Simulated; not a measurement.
# Na2Sb2O6Pd4La2, PBE: a self-consistent calculation at fixed positions

Program: an electronic-structure code (development build), plane waves with its own PAW datasets. The cell is a stack of two films. It was generated, and needn't be a real material.

## Input

Lengths are in Å, energies in eV and positions fractional. Keys for the starting density, mixing and convergence are left out.

```yaml
crystal:
  lattice:
    - [6.016928, 0.025251, 0.107542]
    - [-2.628751, -4.921217, -0.097841]
    - [0.177065, 0.102797, 9.582632]
  atoms:
    - { symbol: Na, position: [0.397, 0.974273, 0.359309] }
    - { symbol: Na, position: [0.642992, 0.602818, 0.223457] }
    - { symbol: Sb, position: [0.961099, 0.235479, 0.448626] }
    - { symbol: Sb, position: [0.104199, 0.312384, 0.129982] }
    - { symbol: O, position: [0.764936, 0.47487, 0.444937] }
    - { symbol: O, position: [0.823028, 0.072247, 0.27466] }
    - { symbol: O, position: [0.942513, 0.552575, 0.090219] }
    - { symbol: O, position: [0.274102, 0.104584, 0.144985] }
    - { symbol: O, position: [0.237123, 0.498601, 0.314771] }
    - { symbol: O, position: [0.373074, 0.641714, 0.0335] }
    - { symbol: Pd, position: [0.060922, 0.30818, 0.887461] }
    - { symbol: Pd, position: [0.861764, 0.979601, 0.664621] }
    - { symbol: Pd, position: [0.575718, 0.8112, 0.891407] }
    - { symbol: Pd, position: [0.013496, 0.772958, 0.88789] }
    - { symbol: La, position: [0.201661, 0.642573, 0.62861] }
    - { symbol: La, position: [0.563076, 0.270548, 0.729818] }
kpoints:
  mp_grid: { grid: [4, 4, 2], shift: [0.0, 0.5, 0.5] }
magnetization:
  spin_polarized: false
scf:
  occupations: { method: fermi_dirac }
  lower_state_search: "off"
hamiltonian:
  pseudopotentials: { kind: paw }
  xc: pbe
basis:
  ecutwfc: 420
```

## Result

- Free energy: -59733.6569 eV per cell, -3733.3536 eV per atom (its zero depends on the PAW datasets)
- Energy extrapolated to zero smearing: -59733.5448 eV per cell
- Valence electrons: 178
- k-points at the start of the run: 16
- Spin: not polarised

Electrons near each atom are the smooth valence density's integral over a sphere (radii in Å: Na 1.40, Sb 1.40, O 0.95, Pd 1.40, La 1.40). The spheres may overlap, only waves up to 11 Å⁻¹ are summed, and the values aren't ionic charges.

| Atom | Electrons |
|---|---|
| Na 1 | 8.31 |
| Na 2 | 8.38 |
| Sb 3 | 13.71 |
| Sb 4 | 13.91 |
| O 5 | 5.49 |
| O 6 | 5.76 |
| O 7 | 5.54 |
| O 8 | 5.61 |
| O 9 | 5.73 |
| O 10 | 5.78 |
| Pd 11 | 17.46 |
| Pd 12 | 17.42 |
| Pd 13 | 17.72 |
| Pd 14 | 17.17 |
| La 15 | 8.42 |
| La 16 | 8.19 |

Long-wave Fourier components of the smooth valence density, as its integral over the cell times exp(-iG·r), in electrons:

| h k l | d, Å | Re | Im |
|---|---|---|---|
| 0 0 1 | 9.576 | 20.6 | 12.6 |
| 1 0 0 | 5.294 | 35.5 | 2.13 |
| 1 -1 0 | 4.959 | 3.11 | 41.2 |
| 0 1 0 | 4.909 | -0.03 | -2.05 |
| 0 0 2 | 4.788 | -5.80 | 19.3 |
| 1 0 1 | 4.677 | -8.05 | -5.29 |
| 1 0 -1 | 4.591 | 15.3 | -23.2 |
| 1 -1 1 | 4.481 | 6.26 | 7.35 |
| 0 1 -1 | 4.406 | 6.18 | 0.39 |
| 0 1 1 | 4.332 | -27.4 | 30.5 |
| 1 -1 -1 | 4.330 | 11.3 | 3.16 |
| 1 0 2 | 3.591 | 9.20 | -7.78 |
| 1 -1 2 | 3.519 | -17.8 | -7.49 |
| 1 0 -2 | 3.513 | 14.0 | -5.23 |

This state isn't known to be the ground state.
